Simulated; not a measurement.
# Co3YbB2, PBEsol with spin-orbit coupling: a self-consistent calculation at fixed positions

Program: an electronic-structure code (development build), plane waves with its own PAW datasets. The cell is strained, with displaced atoms. It was generated, and needn't be a real material.

## Input

Lengths are in Å, energies in eV and positions fractional. Keys for the starting density, mixing and convergence are left out.

```yaml
crystal:
  lattice:
    - [4.927484, 0.018836, 0.071026]
    - [-2.44743, 4.300449, -0.031733]
    - [0.043029, 0.002644, 3.136308]
  atoms:
    - { symbol: Co, position: [0.554733, 0.039815, 0.484382], spin: 3, spin_axis: [0.01372, 0.00084, 0.99991] }
    - { symbol: Co, position: [0.514891, 0.483015, 0.541318], spin: 3, spin_axis: [0.01372, 0.00084, 0.99991] }
    - { symbol: Co, position: [0.046028, 0.529604, 0.532682], spin: 3, spin_axis: [0.01372, 0.00084, 0.99991] }
    - { symbol: Yb, position: [0.036302, 0.002344, 0.975272], spin: 1, spin_axis: [0.01372, 0.00084, 0.99991] }
    - { symbol: B, position: [0.33169, 0.705437, 0.935244] }
    - { symbol: B, position: [0.689082, 0.333209, 0.981525] }
kpoints:
  mp_grid: { grid: [4, 4, 6], shift: [0.0, 0.0, 0.5] }
magnetization:
  noncollinear: true
  spin_orbit: true
scf:
  occupations: { method: fermi_dirac }
hamiltonian:
  pseudopotentials: { kind: paw_fr }
  xc: pbesol
basis:
  ecutwfc: 420
```

## Result

- Free energy: -29279.0274 eV per cell, -4879.8379 eV per atom (its zero depends on the PAW datasets)
- Energy extrapolated to zero smearing: -29278.8816 eV per cell
- Valence electrons: 81
- k-points at the start of the run: 96
- Spin: spinor wavefunctions, with every site's spin moment under 0.01 μB

Electrons near each atom are the smooth valence density's integral over a sphere (radii in Å: Co 1.39, Yb 1.40, B 1.15). The spheres may overlap, only waves up to 11 Å⁻¹ are summed, and the values aren't ionic charges.

| Atom | Electrons |
|---|---|
| Co 1 | 17.46 |
| Co 2 | 17.24 |
| Co 3 | 17.50 |
| Yb 4 | 22.21 |
| B 5 | 3.17 |
| B 6 | 3.04 |

Long-wave Fourier components of the smooth valence density, as its integral over the cell times exp(-iG·r), in electrons:

| h k l | d, Å | Re | Im |
|---|---|---|---|
| 0 1 0 | 4.310 | 3.24 | -2.56 |
| 1 0 0 | 4.291 | 2.97 | -2.20 |
| 1 -1 0 | 4.263 | 1.63 | -4.34 |
| 0 0 1 | 3.135 | -18.5 | 8.17 |
| 1 0 1 | 2.563 | 26.0 | -2.50 |
| 1 -1 1 | 2.555 | 25.4 | 0.29 |
| 0 1 1 | 2.537 | 24.0 | -2.55 |
| 0 1 -1 | 2.534 | 25.3 | 6.02 |
| 1 0 -1 | 2.502 | 22.5 | -7.08 |
| 1 -1 -1 | 2.498 | 23.6 | -6.62 |
| 1 1 0 | 2.490 | 7.69 | 7.92 |
| 1 -2 0 | 2.474 | 5.07 | 0.08 |
| 2 -1 0 | 2.463 | 3.67 | -3.20 |
| 0 2 0 | 2.155 | 40.0 | -6.63 |

This state isn't known to be the ground state.
